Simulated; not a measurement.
# Ti2Cl2O2, PBEsol with spin-orbit coupling: a self-consistent calculation at fixed positions

Program: an electronic-structure code (development build), plane waves with its own PAW datasets. The cell is a known structure type with other elements put in, at an estimated volume. It was generated, and needn't be a real material.

## Input

Lengths are in Å, energies in eV and positions fractional. Keys for the starting density, mixing and convergence are left out.

```yaml
crystal:
  lattice:
    - [3.834225, 0.0, 0.0]
    - [0.0, 3.34734, 0.0]
    - [0.0, 0.0, 8.023472]
  atoms:
    - { symbol: Ti, position: [0.0, 0.5, 0.1148], spin: 1, spin_axis: [0.0, 0.0, 1.0] }
    - { symbol: Ti, position: [0.5, 0.0, 0.8852], spin: 1, spin_axis: [0.0, 0.0, 1.0] }
    - { symbol: Cl, position: [0.0, 0.0, 0.3279] }
    - { symbol: Cl, position: [0.5, 0.5, 0.6721] }
    - { symbol: O, position: [0.0, 0.0, 0.9542] }
    - { symbol: O, position: [0.5, 0.5, 0.0458] }
kpoints:
  mp_grid: { grid: [5, 5, 3], shift: [0.5, 0.0, 0.0] }
magnetization:
  noncollinear: true
  spin_orbit: true
scf:
  occupations: { method: methfessel_paxton, width: 0.0144 }
hamiltonian:
  pseudopotentials: { kind: paw_fr }
  xc: pbesol
basis:
  ecutwfc: 420
```

## Result

- Free energy: -8200.0968 eV per cell, -1366.6828 eV per atom (its zero depends on the PAW datasets)
- Energy extrapolated to zero smearing: -8200.0968 eV per cell
- Valence electrons: 50
- k-points at the start of the run: 18
- Spin: spinor wavefunctions
- Total spin moment of the cell: about (0.0, 0.0, 2.0) μB

Electrons near each atom are the smooth valence density's integral over a sphere (radii in Å: Ti 1.40, Cl 1.28, O 0.95). The spheres may overlap, only waves up to 11 Å⁻¹ are summed, and the values aren't ionic charges. The spin moments are the program's own, under a smooth weight round each atom that overlaps its neighbours', so an atom can show some of a neighbour's spin and they needn't add up to the total.

| Atom | Electrons | Spin moment (x, y, z), μB |
|---|---|---|
| Ti 1 | 11.37 | 0.00, 0.00, 0.77 |
| Ti 2 | 11.37 | 0.00, 0.00, 0.77 |
| Cl 3 | 6.25 | 0.00, 0.00, 0.03 |
| Cl 4 | 6.25 | 0.00, 0.00, 0.03 |
| O 5 | 5.75 | 0.00, 0.00, 0.15 |
| O 6 | 5.75 | 0.00, 0.00, 0.15 |

Long-wave Fourier components of the smooth valence density, as its integral over the cell times exp(-iG·r), in electrons:

| h k l | d, Å | Re | Im |
|---|---|---|---|
| 0 0 1 | 8.024 | 21.5 | 0.00 |
| 0 0 2 | 4.012 | 5.48 | 0.00 |
| 1 0 1 | 3.459 | 0.00 | -15.2 |
| 1 0 -1 | 3.459 | 0.00 | 15.2 |
| 0 1 1 | 3.089 | 0.00 | 5.87 |
| 0 1 -1 | 3.089 | 0.00 | -5.87 |
| 1 0 2 | 2.772 | 0.00 | -3.85 |
| 1 0 -2 | 2.772 | 0.00 | 3.85 |
| 0 0 3 | 2.675 | 3.83 | 0.00 |
| 0 1 2 | 2.570 | 0.00 | 21.4 |
| 0 1 -2 | 2.570 | 0.00 | -21.4 |
| 1 1 0 | 2.522 | 0.52 | 0.00 |
| 1 -1 0 | 2.522 | 0.52 | 0.00 |
| 1 1 1 | 2.406 | -3.92 | 0.00 |

This state isn't known to be the ground state.
